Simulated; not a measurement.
# PtLu, PBE: a self-consistent calculation at fixed positions

Program: an electronic-structure code (development build), plane waves with its own PAW datasets. The cell is a known structure type with other elements put in, at an estimated volume. It was generated, and needn't be a real material.

## Input

Lengths are in Å, energies in eV and positions fractional. Keys for the starting density, mixing and convergence are left out.

```yaml
crystal:
  lattice:
    - [3.389453, 0.0, 0.0]
    - [0.0, 3.389453, 0.0]
    - [0.0, 0.0, 3.389453]
  atoms:
    - { symbol: Pt, position: [0.0, 0.0, 0.0] }
    - { symbol: Lu, position: [0.5, 0.5, 0.5] }
kpoints:
  mp_grid: { grid: [5, 5, 5], shift: [0.5, 0.5, 0.5] }
magnetization:
  spin_polarized: false
scf:
  occupations: { method: fermi_dirac, width: 0.033 }
  lower_state_search: "off"
hamiltonian:
  pseudopotentials: { kind: paw }
  xc: pbe
basis:
  ecutwfc: 420
```

## Result

- Free energy: -27258.0279 eV per cell, -13629.0139 eV per atom (its zero depends on the PAW datasets)
- Energy extrapolated to zero smearing: -27258.0273 eV per cell
- Valence electrons: 43
- k-points at the start of the run: 10
- Spin: not polarised

Electrons near each atom are the smooth valence density's integral over a sphere (radii in Å: Pt 1.40, Lu 1.40). The spheres may overlap, only waves up to 11 Å⁻¹ are summed, and the values aren't ionic charges.

| Atom | Electrons |
|---|---|
| Pt 1 | 17.02 |
| Lu 2 | 23.00 |

Long-wave Fourier components of the smooth valence density, as the integral over the cell of the density times exp(-iG·r), in electrons:

| h k l | d, Å | Re | Im |
|---|---|---|---|
| 0 0 1 | 3.389 | -6.27 | 0.00 |
| 0 1 0 | 3.389 | -6.27 | 0.00 |
| 1 0 0 | 3.389 | -6.27 | 0.00 |
| 0 1 1 | 2.397 | 23.1 | 0.00 |
| 0 1 -1 | 2.397 | 23.1 | 0.00 |
| 1 0 1 | 2.397 | 23.1 | 0.00 |
| 1 0 -1 | 2.397 | 23.1 | 0.00 |
| 1 1 0 | 2.397 | 23.1 | 0.00 |
| 1 -1 0 | 2.397 | 23.1 | 0.00 |
| 1 1 1 | 1.957 | -6.27 | 0.00 |
| 1 1 -1 | 1.957 | -6.27 | 0.00 |
| 1 -1 1 | 1.957 | -6.27 | 0.00 |
| 1 -1 -1 | 1.957 | -6.27 | 0.00 |
| 0 0 2 | 1.695 | 14.8 | 0.00 |

This state isn't known to be the ground state.
